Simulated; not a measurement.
# ZrCo3I2, a composed functional: a self-consistent calculation at fixed positions

Program: an electronic-structure code (development build), plane waves with its own PAW datasets. The cell is a known structure type with other elements put in, at an estimated volume. It was generated, and needn't be a real material.

## Input

Lengths are in Å, energies in eV and positions fractional. Keys for the starting density, mixing and convergence are left out.

```yaml
crystal:
  lattice:
    - [3.189712, 5.524741, 0.0]
    - [-3.189712, 5.524741, 0.0]
    - [0.0, 0.0, 3.991896]
  atoms:
    - { symbol: Zr, position: [0.0, 0.0, 0.0] }
    - { symbol: Co, position: [0.5, 0.5, 0.5] }
    - { symbol: Co, position: [0.5, 0.0, 0.5] }
    - { symbol: Co, position: [0.0, 0.5, 0.5] }
    - { symbol: I, position: [0.3333, 0.3334, 0.0] }
    - { symbol: I, position: [0.6666, 0.6667, 0.0] }
kpoints:
  mp_grid: { grid: [3, 3, 5], shift: [0.0, 0.0, 0.0] }
magnetization:
  spin_polarized: false
scf:
  occupations: { method: fermi_dirac }
  lower_state_search: "off"
hamiltonian:
  pseudopotentials: { kind: paw }
  xc: { exchange: r2scan, correlation: pbe }
basis:
  ecutwfc: 500
```

## Result

- Free energy: -34633.7797 eV per cell, -5772.2966 eV per atom (its zero depends on the PAW datasets)
- Energy extrapolated to zero smearing: -34633.5846 eV per cell
- Valence electrons: 97
- k-points at the start of the run: 12
- Spin: not polarised

Electrons near each atom are the smooth valence density's integral over a sphere (radii in Å: Zr 1.40, Co 1.39, I 1.40). The spheres may overlap, only waves up to 11 Å⁻¹ are summed, and the values aren't ionic charges.

| Atom | Electrons |
|---|---|
| Zr 1 | 9.54 |
| Co 2 | 16.30 |
| Co 3 | 16.29 |
| Co 4 | 16.29 |
| I 5 | 15.17 |
| I 6 | 15.17 |

Long-wave Fourier components of the smooth valence density, as its integral over the cell times exp(-iG·r), in electrons:

| h k l | d, Å | Re | Im |
|---|---|---|---|
| 0 1 0 | 5.525 | -20.3 | 0.00 |
| 1 0 0 | 5.525 | -20.3 | 0.00 |
| 1 1 0 | 5.525 | -20.3 | 0.00 |
| 0 0 1 | 3.992 | -10.8 | 0.00 |
| 0 1 1 | 3.236 | 8.47 | 0.00 |
| 0 1 -1 | 3.236 | 8.47 | 0.00 |
| 1 0 1 | 3.236 | 8.47 | 0.00 |
| 1 0 -1 | 3.236 | 8.47 | 0.00 |
| 1 1 1 | 3.236 | 8.48 | 0.00 |
| 1 1 -1 | 3.236 | 8.48 | 0.00 |
| 1 -1 0 | 3.190 | 14.2 | 0.01 |
| 1 2 0 | 3.190 | 14.2 | -0.01 |
| 2 1 0 | 3.190 | 14.2 | 0.01 |
| 0 2 0 | 2.762 | 32.2 | 0.01 |

This state isn't known to be the ground state.
